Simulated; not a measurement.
# Bi2P2O8Cd10Ge10, a composed functional: a self-consistent calculation at fixed positions

Program: an electronic-structure code (development build), plane waves with its own PAW datasets. The cell is a stack of two films. It was generated, and needn't be a real material.

## Input

Lengths are in Å, energies in eV and positions fractional. Keys for the starting density, mixing and convergence are left out.

```yaml
crystal:
  lattice:
    - [4.743127, 0.067297, 0.010932]
    - [-0.322178, -4.587521, -0.024218]
    - [0.067465, 0.148791, 29.848465]
  atoms:
    - { symbol: Bi, position: [0.731984, 0.462273, 0.189402] }
    - { symbol: Bi, position: [0.454762, 0.135556, 0.064438] }
    - { symbol: P, position: [0.970002, 0.601077, 0.061454] }
    - { symbol: P, position: [0.213268, 0.991795, 0.188426] }
    - { symbol: O, position: [0.262962, 0.512423, 0.061271] }
    - { symbol: O, position: [0.923437, 0.064827, 0.18658] }
    - { symbol: O, position: [0.180711, 0.651461, 0.189942] }
    - { symbol: O, position: [0.996128, 0.901931, 0.062999] }
    - { symbol: O, position: [0.798191, 0.45313, 0.01815] }
    - { symbol: O, position: [0.377478, 0.11107, 0.145508] }
    - { symbol: O, position: [0.381034, 0.113484, 0.231158] }
    - { symbol: O, position: [0.791522, 0.470125, 0.104638] }
    - { symbol: Cd, position: [0.126332, 0.685537, 0.306192] }
    - { symbol: Cd, position: [0.109383, 0.707602, 0.450828] }
    - { symbol: Cd, position: [0.120331, 0.684713, 0.597302] }
    - { symbol: Cd, position: [0.135053, 0.682319, 0.74144] }
    - { symbol: Cd, position: [0.120787, 0.69542, 0.886464] }
    - { symbol: Cd, position: [0.623743, 0.198107, 0.304919] }
    - { symbol: Cd, position: [0.627992, 0.200571, 0.451289] }
    - { symbol: Cd, position: [0.626514, 0.18305, 0.596243] }
    - { symbol: Cd, position: [0.648891, 0.180337, 0.742719] }
    - { symbol: Cd, position: [0.628106, 0.17855, 0.886819] }
    - { symbol: Ge, position: [0.628785, 0.687824, 0.376864] }
    - { symbol: Ge, position: [0.624027, 0.693233, 0.52273] }
    - { symbol: Ge, position: [0.637377, 0.676359, 0.668379] }
    - { symbol: Ge, position: [0.619379, 0.690112, 0.812786] }
    - { symbol: Ge, position: [0.630905, 0.694082, 0.958642] }
    - { symbol: Ge, position: [0.135302, 0.194146, 0.376993] }
    - { symbol: Ge, position: [0.133174, 0.198339, 0.524785] }
    - { symbol: Ge, position: [0.12467, 0.194708, 0.667812] }
    - { symbol: Ge, position: [0.115312, 0.192576, 0.813553] }
    - { symbol: Ge, position: [0.13163, 0.189955, 0.96012] }
kpoints:
  mp_grid: { grid: [4, 4, 1], shift: [0.5, 0.0, 0.5] }
magnetization:
  spin_polarized: false
scf:
  occupations: { method: fermi_dirac }
  lower_state_search: "off"
hamiltonian:
  pseudopotentials: { kind: paw }
  xc: { exchange: { rpbe: 0.58, slater: 0.42 }, correlation: pbe }
basis:
  ecutwfc: 420
```

## Result

- Free energy: -154708.6101 eV per cell, -4834.6441 eV per atom (its zero depends on the PAW datasets)
- Energy extrapolated to zero smearing: -154708.4468 eV per cell
- Valence electrons: 428
- k-points at the start of the run: 8
- Spin: not polarised

Electrons near each atom are the smooth valence density's integral over a sphere (radii in Å: Bi 1.40, P 1.39, O 0.95, Cd 1.40, Ge 1.40). The spheres may overlap, only waves up to 11 Å⁻¹ are summed, and the values aren't ionic charges.

| Atom | Electrons |
|---|---|
| Bi 1 | 12.61 |
| Bi 2 | 12.67 |
| P 3 | 10.18 |
| P 4 | 9.87 |
| O 5 | 6.01 |
| O 6 | 6.03 |
| O 7 | 5.86 |
| O 8 | 6.06 |
| O 9 | 5.74 |
| O 10 | 5.81 |
| O 11 | 5.78 |
| O 12 | 5.76 |
| Cd 13 | 18.61 |
| Cd 14 | 18.65 |
| Cd 15 | 18.66 |
| Cd 16 | 18.66 |
| Cd 17 | 18.65 |
| Cd 18 | 18.60 |
| Cd 19 | 18.65 |
| Cd 20 | 18.65 |
| Cd 21 | 18.66 |
| Cd 22 | 18.65 |
| Ge 23 | 12.51 |
| Ge 24 | 12.52 |
| Ge 25 | 12.53 |
| Ge 26 | 12.52 |
| Ge 27 | 12.48 |
| Ge 28 | 12.52 |
| Ge 29 | 12.51 |
| Ge 30 | 12.53 |
| Ge 31 | 12.53 |
| Ge 32 | 12.45 |

Long-wave Fourier components of the smooth valence density, as its integral over the cell times exp(-iG·r), in electrons:

| h k l | d, Å | Re | Im |
|---|---|---|---|
| 0 0 1 | 29.847 | -23.3 | 24.0 |
| 0 0 2 | 14.924 | -0.78 | 16.8 |
| 0 0 3 | 9.949 | -0.39 | 0.21 |
| 0 0 4 | 7.462 | -11.2 | -1.78 |
| 0 0 5 | 5.969 | -9.07 | 3.73 |
| 0 0 6 | 4.974 | -14.9 | -0.93 |
| 1 0 0 | 4.727 | 2.26 | 3.91 |
| 1 0 1 | 4.671 | -3.68 | 4.30 |
| 1 0 -1 | 4.666 | 1.81 | -3.00 |
| 0 1 0 | 4.582 | -4.57 | -12.7 |
| 0 1 -1 | 4.536 | 6.56 | -8.46 |
| 0 1 1 | 4.522 | -11.2 | -5.11 |
| 1 0 2 | 4.511 | -0.51 | 1.12 |
| 1 0 -2 | 4.501 | 0.22 | 0.99 |

This state isn't known to be the ground state.
